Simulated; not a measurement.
# Li2Zn2P2, PBE: a self-consistent calculation at fixed positions

Program: an electronic-structure code (development build), plane waves with its own PAW datasets. The cell is strained, with displaced atoms. It was generated, and needn't be a real material.

## Input

Lengths are in Å, energies in eV and positions fractional. Keys for the starting density, mixing and convergence are left out.

```yaml
crystal:
  lattice:
    - [-3.062826, 5.47271, 2.85315]
    - [2.862964, -0.178269, 3.009826]
    - [2.71564, 2.578235, -0.030945]
  atoms:
    - { symbol: Li, position: [0.399403, 0.08501, 0.740791] }
    - { symbol: Li, position: [0.881966, 0.617846, 0.760923] }
    - { symbol: Zn, position: [0.14139, 0.459229, 0.195666] }
    - { symbol: Zn, position: [0.608023, 0.874694, 0.323149] }
    - { symbol: P, position: [0.978435, 0.011621, 0.082592] }
    - { symbol: P, position: [0.49978, 0.432403, 0.924579] }
kpoints:
  mp_grid: { grid: [3, 5, 6], shift: [0.0, 0.0, 0.0] }
magnetization:
  spin_polarized: false
scf:
  occupations: { method: fermi_dirac }
  lower_state_search: "off"
hamiltonian:
  pseudopotentials: { kind: paw }
  xc: pbe
basis:
  ecutwfc: 420
```

## Result

- Free energy: -8560.0752 eV per cell, -1426.6792 eV per atom (its zero depends on the PAW datasets)
- Energy extrapolated to zero smearing: -8560.0737 eV per cell
- Valence electrons: 40
- k-points at the start of the run: 46
- Spin: not polarised

Electrons near each atom are the smooth valence density's integral over a sphere (radii in Å: Li 1.40, Zn 1.40, P 1.39). The spheres may overlap, only waves up to 11 Å⁻¹ are summed, and the values aren't ionic charges.

| Atom | Electrons |
|---|---|
| Li 1 | 3.33 |
| Li 2 | 3.19 |
| Zn 3 | 11.30 |
| Zn 4 | 11.65 |
| P 5 | 4.63 |
| P 6 | 4.94 |

Long-wave Fourier components of the smooth valence density, as the integral over the cell of the density times exp(-iG·r), in electrons:

| h k l | d, Å | Re | Im |
|---|---|---|---|
| 1 0 0 | 6.627 | -1.79 | -0.85 |
| 0 1 0 | 3.633 | -1.96 | 3.27 |
| 1 -1 0 | 3.434 | -1.04 | 12.8 |
| 0 1 1 | 3.330 | -2.18 | -3.72 |
| 2 0 0 | 3.313 | 5.30 | -12.8 |
| 1 0 1 | 3.241 | 3.43 | -5.64 |
| 0 0 1 | 3.193 | 2.70 | -12.1 |
| 1 1 1 | 3.145 | 8.61 | 13.2 |
| 1 1 0 | 2.984 | -15.3 | 4.78 |
| 1 -1 -1 | 2.830 | -16.2 | -4.40 |
| 2 0 1 | 2.692 | -16.4 | 1.91 |
| 2 -1 0 | 2.679 | -0.11 | 1.81 |
| 1 0 -1 | 2.613 | 5.78 | -3.38 |
| 2 1 1 | 2.519 | 0.77 | -2.33 |

This state isn't known to be the ground state.
